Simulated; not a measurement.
# Ga2V6, PBEsol: a self-consistent calculation at fixed positions

Program: an electronic-structure code (development build), plane waves with its own PAW datasets. The cell is a known structure type with other elements put in, at an estimated volume. It was generated, and needn't be a real material.

## Input

Lengths are in Å, energies in eV and positions fractional. Keys for the starting density, mixing and convergence are left out.

```yaml
crystal:
  lattice:
    - [4.8002237, 0.0, 0.0]
    - [0.0, 4.8002237, 0.0]
    - [0.0, 0.0, 4.8002237]
  atoms:
    - { symbol: Ga, position: [0.0, 0.0, 0.0] }
    - { symbol: Ga, position: [0.5, 0.5, 0.5] }
    - { symbol: V, position: [0.25, 0.0, 0.5], spin: 2, spin_axis: [0.46213, 0.88167, 0.09536] }
    - { symbol: V, position: [0.5, 0.75, 0.0], spin: 2, spin_axis: [-0.52485, 0.85073, -0.02806] }
    - { symbol: V, position: [0.75, 0.0, 0.5], spin: 2, spin_axis: [0.85832, 0.48509, 0.16729] }
    - { symbol: V, position: [0.5, 0.25, 0.0], spin: 2, spin_axis: [-0.42803, 0.6867, -0.58757] }
    - { symbol: V, position: [0.0, 0.5, 0.75], spin: 2, spin_axis: [-0.79923, -0.24703, -0.54791] }
    - { symbol: V, position: [0.0, 0.5, 0.25], spin: 2, spin_axis: [-0.21729, 0.86147, -0.45897] }
kpoints:
  mp_grid: { grid: [4, 4, 4], shift: [0.0, 0.0, 0.0] }
magnetization:
  noncollinear: true
  spin_orbit: false
scf:
  occupations: { method: fermi_dirac }
hamiltonian:
  pseudopotentials: { kind: paw }
  xc: pbesol
basis:
  ecutwfc: 420
```

## Result

- Free energy: -24799.8770 eV per cell, -3099.9846 eV per atom (its zero depends on the PAW datasets)
- Energy extrapolated to zero smearing: -24799.6565 eV per cell
- Valence electrons: 104
- k-points at the start of the run: 64
- Spin: spinor wavefunctions, with every site's spin moment under 0.01 μB

Electrons near each atom are the smooth valence density's integral over a sphere (radii in Å: Ga 1.40, V 1.40). The spheres may overlap, only waves up to 11 Å⁻¹ are summed, and the values aren't ionic charges.

| Atom | Electrons |
|---|---|
| Ga 1 | 12.55 |
| Ga 2 | 12.55 |
| V 3 | 12.46 |
| V 4 | 12.46 |
| V 5 | 12.46 |
| V 6 | 12.46 |
| V 7 | 12.46 |
| V 8 | 12.46 |

Long-wave Fourier components of the smooth valence density, as its integral over the cell times exp(-iG·r), in electrons:

| h k l | d, Å | Re | Im |
|---|---|---|---|
| 0 1 1 | 3.394 | 1.24 | 0.00 |
| 0 1 -1 | 3.394 | 1.24 | 0.00 |
| 1 0 1 | 3.394 | 1.24 | 0.00 |
| 1 0 -1 | 3.394 | 1.24 | 0.00 |
| 1 1 0 | 3.394 | 1.24 | 0.00 |
| 1 -1 0 | 3.394 | 1.24 | 0.00 |
| 0 0 2 | 2.400 | 29.7 | 0.00 |
| 0 2 0 | 2.400 | 29.7 | 0.00 |
| 2 0 0 | 2.400 | 29.7 | 0.00 |
| 0 1 2 | 2.147 | 24.5 | 0.00 |
| 0 1 -2 | 2.147 | 24.5 | 0.00 |
| 0 2 1 | 2.147 | -24.5 | 0.00 |
| 0 2 -1 | 2.147 | -24.5 | 0.00 |
| 1 0 2 | 2.147 | -24.5 | 0.00 |

This state isn't known to be the ground state.
